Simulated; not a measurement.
# Tl3Pd3Ag3, r2SCAN0: a self-consistent calculation at fixed positions

Program: an electronic-structure code (development build), plane waves with its own PAW datasets. The cell is a known structure type with other elements put in, at an estimated volume. It was generated, and needn't be a real material.

## Input

Lengths are in Å, energies in eV and positions fractional. Keys for the starting density, mixing and convergence are left out.

```yaml
crystal:
  lattice:
    - [3.753621, 6.501459, 0.0]
    - [-3.753621, 6.501459, 0.0]
    - [0.0, 0.0, 3.680153]
  atoms:
    - { symbol: Tl, position: [0.245, 0.755, 0.0] }
    - { symbol: Tl, position: [0.755, 0.0, 0.0] }
    - { symbol: Tl, position: [0.0, 0.245, 0.0] }
    - { symbol: Pd, position: [0.0, 0.0, 0.5] }
    - { symbol: Pd, position: [0.3333, 0.3334, 0.0] }
    - { symbol: Pd, position: [0.6667, 0.6666, 0.0] }
    - { symbol: Ag, position: [0.585, 0.415, 0.5] }
    - { symbol: Ag, position: [0.415, 0.0, 0.5] }
    - { symbol: Ag, position: [0.0, 0.585, 0.5] }
kpoints:
  mp_grid: { grid: [2, 2, 3], shift: [0, 0, 0] }
magnetization:
  spin_polarized: false
scf:
  occupations: { method: fermi_dirac, width: 0.0208 }
hamiltonian:
  pseudopotentials: { kind: paw }
  xc: r2scan0
basis:
  ecutwfc: 500
```

## Result

The hybrid ran on the mesh above. Its free energy and density were then corrected to a 3×3×5 mesh, by adding the change that an r2SCAN run showed between the two meshes.

- Free energy: -78131.5608 eV per cell, -8681.2845 eV per atom (its zero depends on the PAW datasets)
- Valence electrons: 150
- k-points at the start of the run: 6
- Spin: not polarised

Electrons near each atom are the smooth valence density's integral over a sphere (radii in Å: Tl 1.40, Pd 1.40, Ag 1.40). The spheres may overlap, only waves up to 11 Å⁻¹ are summed, and the values aren't ionic charges.

| Atom | Electrons |
|---|---|
| Tl 1 | 11.41 |
| Tl 2 | 11.42 |
| Tl 3 | 11.41 |
| Pd 4 | 17.73 |
| Pd 5 | 17.25 |
| Pd 6 | 17.25 |
| Ag 7 | 17.97 |
| Ag 8 | 17.97 |
| Ag 9 | 17.97 |

Long-wave Fourier components of the smooth valence density, as its integral over the cell times exp(-iG·r), in electrons:

| h k l | d, Å | Re | Im |
|---|---|---|---|
| 0 1 0 | 6.502 | -0.69 | 0.00 |
| 1 0 0 | 6.502 | -0.68 | 0.00 |
| 1 1 0 | 6.502 | -0.68 | 0.00 |
| 1 -1 0 | 3.754 | 14.9 | -11.0 |
| 1 2 0 | 3.754 | 14.9 | -11.0 |
| 2 1 0 | 3.754 | 14.9 | 11.0 |
| 0 0 1 | 3.680 | -4.61 | 0.00 |
| 0 2 0 | 3.251 | 18.8 | 0.00 |
| 2 0 0 | 3.251 | 18.8 | 0.00 |
| 2 2 0 | 3.251 | 18.8 | 0.00 |
| 0 1 1 | 3.203 | -7.23 | 0.00 |
| 0 1 -1 | 3.203 | -7.23 | 0.00 |
| 1 0 1 | 3.203 | -7.21 | 0.00 |
| 1 0 -1 | 3.203 | -7.21 | 0.00 |

This state isn't known to be the ground state.
